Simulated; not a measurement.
# HoRh3, r2SCAN: a self-consistent calculation at fixed positions

Program: an electronic-structure code (development build), plane waves with its own PAW datasets. The cell is a known structure type with other elements put in, then strained and with its atoms displaced. It was generated, and needn't be a real material.

## Input

Lengths are in Å, energies in eV and positions fractional. Keys for the starting density, mixing and convergence are left out.

```yaml
crystal:
  lattice:
    - [3.929126, 0.014724, 0.059987]
    - [0.014724, 4.01508, -0.020344]
    - [0.059987, -0.020344, 3.966007]
  atoms:
    - { symbol: Ho, position: [0.03021, 0.999098, 0.994802] }
    - { symbol: Rh, position: [0.990018, 0.480426, 0.490331] }
    - { symbol: Rh, position: [0.510967, 0.977024, 0.503001] }
    - { symbol: Rh, position: [0.495711, 0.502611, 0.019523] }
kpoints:
  mp_grid: { grid: [5, 5, 5], shift: [0.0, 0.5, 0.5] }
magnetization:
  spin_polarized: false
scf:
  occupations: { method: fermi_dirac, width: 0.0755 }
  lower_state_search: standard
hamiltonian:
  pseudopotentials: { kind: paw }
  xc: r2scan
basis:
  ecutwfc: 500
```

## Result

- Free energy: -30575.3494 eV per cell, -7643.8373 eV per atom (its zero depends on the PAW datasets)
- Energy extrapolated to zero smearing: -30575.2299 eV per cell
- Valence electrons: 72
- k-points at the start of the run: 63
- Spin: not polarised

Electrons near each atom are the smooth valence density's integral over a sphere (radii in Å: Ho 1.40, Rh 1.40). The spheres may overlap, only waves up to 11 Å⁻¹ are summed, and the values aren't ionic charges.

| Atom | Electrons |
|---|---|
| Ho 1 | 19.30 |
| Rh 2 | 16.37 |
| Rh 3 | 16.39 |
| Rh 4 | 16.39 |

Long-wave Fourier components of the smooth valence density, as its integral over the cell times exp(-iG·r), in electrons:

| h k l | d, Å | Re | Im |
|---|---|---|---|
| 0 1 0 | 4.015 | 2.98 | 0.57 |
| 0 0 1 | 3.965 | 2.92 | -1.60 |
| 1 0 0 | 3.928 | 2.72 | -1.66 |
| 0 1 -1 | 2.836 | 2.94 | -2.46 |
| 1 0 1 | 2.834 | 2.70 | -3.23 |
| 1 1 0 | 2.818 | 2.76 | -4.91 |
| 0 1 1 | 2.806 | 2.76 | 2.49 |
| 1 -1 0 | 2.797 | 2.76 | 0.69 |
| 1 0 -1 | 2.749 | 2.55 | -4.80 |
| 1 -1 1 | 2.317 | 35.0 | -4.29 |
| 1 1 1 | 2.313 | 34.9 | -0.10 |
| 1 1 -1 | 2.281 | 34.4 | 0.52 |
| 1 -1 -1 | 2.255 | 33.7 | -3.57 |
| 0 2 0 | 2.007 | 28.9 | 3.44 |

This state isn't known to be the ground state.
